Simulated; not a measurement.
# ThCl6Cs2, a composed functional: a self-consistent calculation at fixed positions

Program: an electronic-structure code (development build), plane waves with its own PAW datasets. The cell is a known structure type with other elements put in, at an estimated volume, with no exact symmetry. It was generated, and needn't be a real material.

## Input

Lengths are in Å, energies in eV and positions fractional. Keys for the starting density, mixing and convergence are left out.

```yaml
crystal:
  lattice:
    - [7.79723962, -0.01982027, -0.03879689]
    - [-3.91578506, 6.73982047, -0.10666284]
    - [-0.03076649, -0.11543359, 6.04703661]
  atoms:
    - { symbol: Th, position: [0.018072, 0.014139, 0.001681] }
    - { symbol: Cl, position: [0.178254, 0.828889, 0.257218] }
    - { symbol: Cl, position: [0.173283, 0.353005, 0.264311] }
    - { symbol: Cl, position: [0.641801, 0.828059, 0.260893] }
    - { symbol: Cl, position: [0.814928, 0.170572, 0.753739] }
    - { symbol: Cl, position: [0.368685, 0.187435, 0.752127] }
    - { symbol: Cl, position: [0.826642, 0.649775, 0.746602] }
    - { symbol: Cs, position: [0.327874, 0.665591, 0.746378] }
    - { symbol: Cs, position: [0.661913, 0.330355, 0.256834] }
kpoints:
  mp_grid: { grid: [3, 3, 3], shift: [0.5, 0.5, 0.0] }
magnetization:
  spin_polarized: false
scf:
  occupations: { method: fermi_dirac, width: 0.0973 }
  lower_state_search: "off"
hamiltonian:
  pseudopotentials: { kind: paw }
  xc: { exchange: { b88: 0.73, rpbe: 0.27 }, correlation: pbe }
basis:
  ecutwfc: 420
```

## Result

- Free energy: -31174.6494 eV per cell, -3463.8499 eV per atom (its zero depends on the PAW datasets)
- Energy extrapolated to zero smearing: -31174.6494 eV per cell
- Valence electrons: 72
- k-points at the start of the run: 14
- Spin: not polarised

Electrons near each atom are the smooth valence density's integral over a sphere (radii in Å: Th 1.40, Cl 1.28, Cs 1.40). The spheres may overlap, only waves up to 11 Å⁻¹ are summed, and the values aren't ionic charges.

| Atom | Electrons |
|---|---|
| Th 1 | 8.35 |
| Cl 2 | 6.20 |
| Cl 3 | 6.22 |
| Cl 4 | 6.18 |
| Cl 5 | 6.20 |
| Cl 6 | 6.20 |
| Cl 7 | 6.20 |
| Cs 8 | 6.69 |
| Cs 9 | 6.69 |

Long-wave Fourier components of the smooth valence density, as its integral over the cell times exp(-iG·r), in electrons:

| h k l | d, Å | Re | Im |
|---|---|---|---|
| 1 -1 0 | 6.761 | 4.97 | -0.35 |
| 1 0 0 | 6.730 | 4.84 | -0.77 |
| 0 1 0 | 6.726 | 5.98 | -1.01 |
| 0 0 1 | 6.044 | 6.96 | -0.06 |
| 0 1 -1 | 4.582 | 5.99 | -0.33 |
| 1 0 -1 | 4.560 | 8.44 | -0.36 |
| 1 -1 1 | 4.529 | 8.09 | -0.69 |
| 1 -1 -1 | 4.483 | 4.95 | -0.32 |
| 1 0 1 | 4.436 | 4.80 | -0.73 |
| 0 1 1 | 4.413 | 7.97 | -1.51 |
| 2 -1 0 | 3.898 | 5.75 | -0.49 |
| 1 -2 0 | 3.896 | 5.46 | 0.71 |
| 1 1 0 | 3.878 | 5.50 | 0.27 |
| 2 -2 0 | 3.381 | -12.0 | -0.75 |

This state isn't known to be the ground state.
